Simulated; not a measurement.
# Ca2Ir2O6, BLYP: a self-consistent calculation at fixed positions

Program: an electronic-structure code (development build), plane waves with its own PAW datasets. The cell matches entry 9010356 of the Crystallography Open Database, at 0.971 times its volume per atom.

## Input

Lengths are in Å, energies in eV and positions fractional. Keys for the starting density, mixing and convergence are left out.

```yaml
crystal:
  lattice:
    - [1.55293505, 4.89317494, 0.0]
    - [1.55293505, -4.89317494, 0.0]
    - [0.0, 0.0, -7.22807875]
  atoms:
    - { symbol: Ca, position: [0.25034, 0.74966, 0.75] }
    - { symbol: Ca, position: [0.74966, 0.25034, 0.25] }
    - { symbol: Ir, position: [0.0, 0.0, 0.0] }
    - { symbol: Ir, position: [0.0, 0.0, 0.5] }
    - { symbol: O, position: [0.92551, 0.07449, 0.75] }
    - { symbol: O, position: [0.07449, 0.92551, 0.25] }
    - { symbol: O, position: [0.62667, 0.37333, 0.94975] }
    - { symbol: O, position: [0.37333, 0.62667, 0.44975] }
    - { symbol: O, position: [0.37333, 0.62667, 0.05025] }
    - { symbol: O, position: [0.62667, 0.37333, 0.55025] }
kpoints:
  mp_grid: { grid: [6, 6, 3], shift: [0.0, 0.0, 0.5] }
magnetization:
  spin_polarized: false
scf:
  occupations: { method: fermi_dirac, width: 0.1496 }
  lower_state_search: "off"
hamiltonian:
  pseudopotentials: { kind: paw }
  xc: blyp
basis:
  ecutwfc: 420
```

## Result

- Free energy: -30985.6830 eV per cell, -3098.5683 eV per atom (its zero depends on the PAW datasets)
- Energy extrapolated to zero smearing: -30985.5038 eV per cell
- Valence electrons: 90
- k-points at the start of the run: 26
- Spin: not polarised

Electrons near each atom are the smooth valence density's integral over a sphere (radii in Å: Ca 1.40, Ir 1.40, O 0.95). The spheres may overlap, only waves up to 11 Å⁻¹ are summed, and the values aren't ionic charges.

| Atom | Electrons |
|---|---|
| Ca 1 | 8.68 |
| Ca 2 | 8.68 |
| Ir 3 | 16.61 |
| Ir 4 | 16.61 |
| O 5 | 5.82 |
| O 6 | 5.82 |
| O 7 | 5.76 |
| O 8 | 5.76 |
| O 9 | 5.76 |
| O 10 | 5.76 |

Long-wave Fourier components of the smooth valence density, as its integral over the cell times exp(-iG·r), in electrons:

| h k l | d, Å | Re | Im |
|---|---|---|---|
| 1 -1 0 | 4.893 | 17.5 | 0.00 |
| 1 -1 1 | 4.052 | -1.91 | 0.00 |
| 1 -1 -1 | 4.052 | 1.91 | 0.00 |
| 0 0 2 | 3.614 | 15.8 | 0.00 |
| 1 0 0 | 2.960 | 14.8 | 0.00 |
| 0 1 0 | 2.960 | 14.8 | 0.00 |
| 1 -1 2 | 2.907 | 24.4 | 0.00 |
| 1 -1 -2 | 2.907 | 24.4 | 0.00 |
| 1 0 1 | 2.740 | 2.88 | 0.00 |
| 1 0 -1 | 2.740 | -2.88 | 0.00 |
| 0 1 1 | 2.740 | -2.88 | 0.00 |
| 0 1 -1 | 2.740 | 2.88 | 0.00 |
| 2 -2 0 | 2.447 | 7.16 | 0.00 |
| 2 -2 1 | 2.317 | -6.93 | 0.00 |

This state isn't known to be the ground state.
